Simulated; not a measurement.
# Ge2Pt2Ce2, a composed functional: a self-consistent calculation at fixed positions

Program: an electronic-structure code (development build), plane waves with its own PAW datasets. The cell is a slab in vacuum. It was generated, and needn't be a real material.

## Input

Lengths are in Å, energies in eV and positions fractional. Keys for the starting density, mixing and convergence are left out.

```yaml
crystal:
  lattice:
    - [7.815865, 0.0, 0.0]
    - [-0.054058, -4.267744, 0.0]
    - [0.0, 0.0, 13.792714]
  atoms:
    - { symbol: Ge, position: [0.231999, 0.573484, 0.042234] }
    - { symbol: Ge, position: [0.742525, 0.085891, 0.144639] }
    - { symbol: Pt, position: [0.778913, 0.594351, 0.0441] }
    - { symbol: Pt, position: [0.286601, 0.09371, 0.149807] }
    - { symbol: Ce, position: [0.034105, 0.610555, 0.240782] }
    - { symbol: Ce, position: [0.529491, 0.614212, 0.237413] }
kpoints:
  mp_grid: { grid: [3, 4, 1], shift: [0.5, 0.5, 0.0] }
magnetization:
  spin_polarized: false
scf:
  occupations: { method: fermi_dirac, width: 0.0309 }
  lower_state_search: "off"
hamiltonian:
  pseudopotentials: { kind: paw }
  xc: { exchange: rpw86, correlation: pbe }
basis:
  ecutwfc: 420
```

## Result

- Free energy: -47121.0797 eV per cell, -7853.5133 eV per atom (its zero depends on the PAW datasets)
- Energy extrapolated to zero smearing: -47121.0347 eV per cell
- Valence electrons: 88
- k-points at the start of the run: 6
- Spin: not polarised

Electrons near each atom are the smooth valence density's integral over a sphere (radii in Å: Ge 1.40, Pt 1.40, Ce 1.40). The spheres may overlap, only waves up to 11 Å⁻¹ are summed, and the values aren't ionic charges.

| Atom | Electrons |
|---|---|
| Ge 1 | 12.64 |
| Ge 2 | 12.94 |
| Pt 3 | 16.78 |
| Pt 4 | 16.89 |
| Ce 5 | 9.24 |
| Ce 6 | 9.30 |

Long-wave Fourier components of the smooth valence density, as its integral over the cell times exp(-iG·r), in electrons:

| h k l | d, Å | Re | Im |
|---|---|---|---|
| 0 0 1 | 13.793 | 50.6 | -56.0 |
| 1 0 0 | 7.815 | -0.03 | -0.05 |
| 0 0 2 | 6.896 | -2.51 | -45.9 |
| 1 0 1 | 6.800 | -0.45 | 4.00 |
| 1 0 -1 | 6.800 | 3.37 | -0.70 |
| 1 0 2 | 5.171 | 4.26 | 6.09 |
| 1 0 -2 | 5.171 | 5.14 | 2.06 |
| 0 0 3 | 4.598 | -10.0 | -13.0 |
| 0 1 0 | 4.268 | -10.8 | 8.28 |
| 0 1 1 | 4.077 | -7.15 | 3.94 |
| 0 1 -1 | 4.077 | -10.1 | 5.59 |
| 1 0 3 | 3.963 | 8.87 | 1.79 |
| 1 0 -3 | 3.963 | 3.64 | 4.90 |
| 2 0 0 | 3.908 | -34.0 | 2.04 |

This state isn't known to be the ground state.
